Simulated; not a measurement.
# F24Ta4Ag, PBE: a self-consistent calculation at fixed positions

Program: an electronic-structure code (development build), plane waves with its own PAW datasets. The cell is a crystal's, with a point defect. It was generated, and needn't be a real material.

## Input

Lengths are in Å, energies in eV and positions fractional. Keys for the starting density, mixing and convergence are left out.

```yaml
crystal:
  lattice:
    - [8.961276, -0.031582, -0.00792]
    - [-1.34406, 2.870757, 4.413494]
    - [1.07923, -8.055392, 4.421718]
  atoms:
    - { symbol: F, position: [0.128961, 0.849071, 0.122563] }
    - { symbol: F, position: [0.131205, 0.348291, 0.618329] }
    - { symbol: F, position: [0.868444, 0.650033, 0.378867] }
    - { symbol: F, position: [0.87026, 0.149377, 0.879079] }
    - { symbol: F, position: [0.203518, 0.606387, 0.313075] }
    - { symbol: F, position: [0.203277, 0.100368, 0.811614] }
    - { symbol: F, position: [0.796493, 0.904627, 0.187409] }
    - { symbol: F, position: [0.800235, 0.404423, 0.688306] }
    - { symbol: F, position: [0.437526, 0.877026, 0.140731] }
    - { symbol: F, position: [0.434722, 0.379022, 0.63952] }
    - { symbol: F, position: [0.564666, 0.623173, 0.359114] }
    - { symbol: F, position: [0.564763, 0.128375, 0.862004] }
    - { symbol: F, position: [0.371165, 0.368829, 0.097702] }
    - { symbol: F, position: [0.371344, 0.87501, 0.597139] }
    - { symbol: F, position: [0.626355, 0.132346, 0.400345] }
    - { symbol: F, position: [0.629356, 0.631661, 0.900726] }
    - { symbol: F, position: [0.078836, 0.351275, 0.093489] }
    - { symbol: F, position: [0.082062, 0.847005, 0.590439] }
    - { symbol: F, position: [0.919201, 0.151308, 0.4074] }
    - { symbol: F, position: [0.924211, 0.655833, 0.910654] }
    - { symbol: Ta, position: [0.272081, 0.628793, 0.114049] }
    - { symbol: Ta, position: [0.264486, 0.122504, 0.611738] }
    - { symbol: Ta, position: [0.730841, 0.881603, 0.3887] }
    - { symbol: Ta, position: [0.732675, 0.371561, 0.889272] }
    - { symbol: F, position: [0.279855, 0.147529, 0.41114] }
    - { symbol: F, position: [0.277953, 0.64589, 0.911868] }
    - { symbol: F, position: [0.723682, 0.354367, 0.091038] }
    - { symbol: F, position: [0.72236, 0.850246, 0.588384] }
    - { symbol: Ag, position: [0.000317, 0.506865, 0.499379] }
kpoints:
  mp_grid: { grid: [2, 4, 2], shift: [0.5, 0.5, 0.5] }
magnetization:
  spin_polarized: false
scf:
  occupations: { method: fermi_dirac }
  lower_state_search: "off"
hamiltonian:
  pseudopotentials: { kind: paw }
  xc: pbe
basis:
  ecutwfc: 420
```

## Result

- Free energy: -66731.6831 eV per cell, -2301.0925 eV per atom (its zero depends on the PAW datasets)
- Energy extrapolated to zero smearing: -66731.4066 eV per cell
- Valence electrons: 239
- k-points at the start of the run: 8
- Spin: not polarised

Electrons near each atom are the smooth valence density's integral over a sphere (radii in Å: F 0.96, Ta 1.40, Ag 1.40). The spheres may overlap, only waves up to 11 Å⁻¹ are summed, and the values aren't ionic charges.

| Atom | Electrons |
|---|---|
| F 1 | 6.64 |
| F 2 | 6.76 |
| F 3 | 6.74 |
| F 4 | 6.66 |
| F 5 | 6.77 |
| F 6 | 6.72 |
| F 7 | 6.70 |
| F 8 | 6.76 |
| F 9 | 6.81 |
| F 10 | 6.76 |
| F 11 | 6.77 |
| F 12 | 6.80 |
| F 13 | 6.75 |
| F 14 | 6.76 |
| F 15 | 6.76 |
| F 16 | 6.73 |
| F 17 | 6.60 |
| F 18 | 6.78 |
| F 19 | 6.75 |
| F 20 | 6.59 |
| Ta 21 | 12.65 |
| Ta 22 | 12.71 |
| Ta 23 | 12.60 |
| Ta 24 | 12.59 |
| F 25 | 6.75 |
| F 26 | 6.70 |
| F 27 | 6.71 |
| F 28 | 6.75 |
| Ag 29 | 18.09 |

Long-wave Fourier components of the smooth valence density, as its integral over the cell times exp(-iG·r), in electrons:

| h k l | d, Å | Re | Im |
|---|---|---|---|
| 0 0 1 | 9.161 | -17.8 | -0.81 |
| 1 0 0 | 8.635 | 14.3 | -0.16 |
| 1 0 1 | 6.615 | -16.6 | 1.03 |
| 1 0 -1 | 5.998 | -16.6 | 0.12 |
| 0 1 0 | 5.247 | -15.3 | 0.67 |
| 1 -1 0 | 5.057 | -16.3 | -0.77 |
| 0 1 -1 | 4.705 | -38.7 | -0.46 |
| 1 -1 1 | 4.689 | 17.2 | 1.86 |
| 0 0 2 | 4.581 | 29.5 | 0.07 |
| 0 1 1 | 4.415 | 11.7 | -0.84 |
| 2 0 0 | 4.318 | -34.7 | 0.20 |
| 1 0 2 | 4.221 | -34.3 | -0.24 |
| 1 -1 -1 | 4.205 | -33.1 | -0.17 |
| 1 1 0 | 4.070 | -14.0 | 0.67 |

This state isn't known to be the ground state.
